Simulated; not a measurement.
# LaYGe4Rh4, r2SCAN: a self-consistent calculation at fixed positions

Program: an electronic-structure code (development build), plane waves with its own PAW datasets. The cell is a crystal's, with a point defect. It was generated, and needn't be a real material.

## Input

Lengths are in Å, energies in eV and positions fractional. Keys for the starting density, mixing and convergence are left out.

```yaml
crystal:
  lattice:
    - [-2.006665, 2.027573, 5.020063]
    - [4.025734, 0.001243, 0.004486]
    - [0.002485, 8.076578, 0.014551]
  atoms:
    - { symbol: La, position: [0.001475, 0.988467, 0.994679] }
    - { symbol: "Y", position: [0.968241, 0.008035, 0.50321] }
    - { symbol: Ge, position: [0.755263, 0.405452, 0.315165] }
    - { symbol: Ge, position: [0.74297, 0.351471, 0.801241] }
    - { symbol: Ge, position: [0.218124, 0.60073, 0.195107] }
    - { symbol: Ge, position: [0.254219, 0.628853, 0.680136] }
    - { symbol: Rh, position: [0.507294, 0.241787, 0.625786] }
    - { symbol: Rh, position: [0.484207, 0.285867, 0.128031] }
    - { symbol: Rh, position: [0.480393, 0.783802, 0.869433] }
    - { symbol: Rh, position: [0.505709, 0.762051, 0.364482] }
kpoints:
  mp_grid: { grid: [4, 5, 3], shift: [0.0, 0.0, 0.0] }
magnetization:
  spin_polarized: false
scf:
  occupations: { method: fermi_dirac }
  lower_state_search: "off"
hamiltonian:
  pseudopotentials: { kind: paw }
  xc: r2scan
basis:
  ecutwfc: 500
```

## Result

- Free energy: -53004.5776 eV per cell, -5300.4578 eV per atom (its zero depends on the PAW datasets)
- Energy extrapolated to zero smearing: -53004.4975 eV per cell
- Valence electrons: 146
- k-points at the start of the run: 31
- Spin: not polarised

Electrons near each atom are the smooth valence density's integral over a sphere (radii in Å: La 1.40, Y 1.40, Ge 1.40, Rh 1.40). The spheres may overlap, only waves up to 11 Å⁻¹ are summed, and the values aren't ionic charges.

| Atom | Electrons |
|---|---|
| La 1 | 8.34 |
| Y 2 | 8.90 |
| Ge 3 | 13.75 |
| Ge 4 | 13.83 |
| Ge 5 | 13.67 |
| Ge 6 | 13.70 |
| Rh 7 | 16.83 |
| Rh 8 | 16.64 |
| Rh 9 | 16.81 |
| Rh 10 | 16.67 |

Long-wave Fourier components of the smooth valence density, as its integral over the cell times exp(-iG·r), in electrons:

| h k l | d, Å | Re | Im |
|---|---|---|---|
| 0 0 1 | 7.484 | -2.34 | -0.06 |
| 1 0 1 | 5.162 | -0.39 | -7.13 |
| 1 0 0 | 5.019 | -39.7 | -0.24 |
| 1 0 2 | 3.751 | -15.3 | -0.51 |
| 0 0 2 | 3.742 | -22.4 | -0.83 |
| 0 1 0 | 3.739 | -18.1 | -0.42 |
| 1 -1 0 | 3.733 | -20.4 | 0.53 |
| 1 0 -1 | 3.590 | -0.05 | -1.45 |
| 0 1 1 | 3.549 | 1.57 | 7.09 |
| 1 -1 1 | 3.545 | 0.03 | -8.57 |
| 0 1 -1 | 3.172 | -2.64 | -7.29 |
| 1 -1 -1 | 3.168 | 0.98 | 5.99 |
| 0 1 2 | 2.852 | 4.71 | 5.00 |
| 1 -1 2 | 2.850 | 6.19 | -4.77 |

This state isn't known to be the ground state.
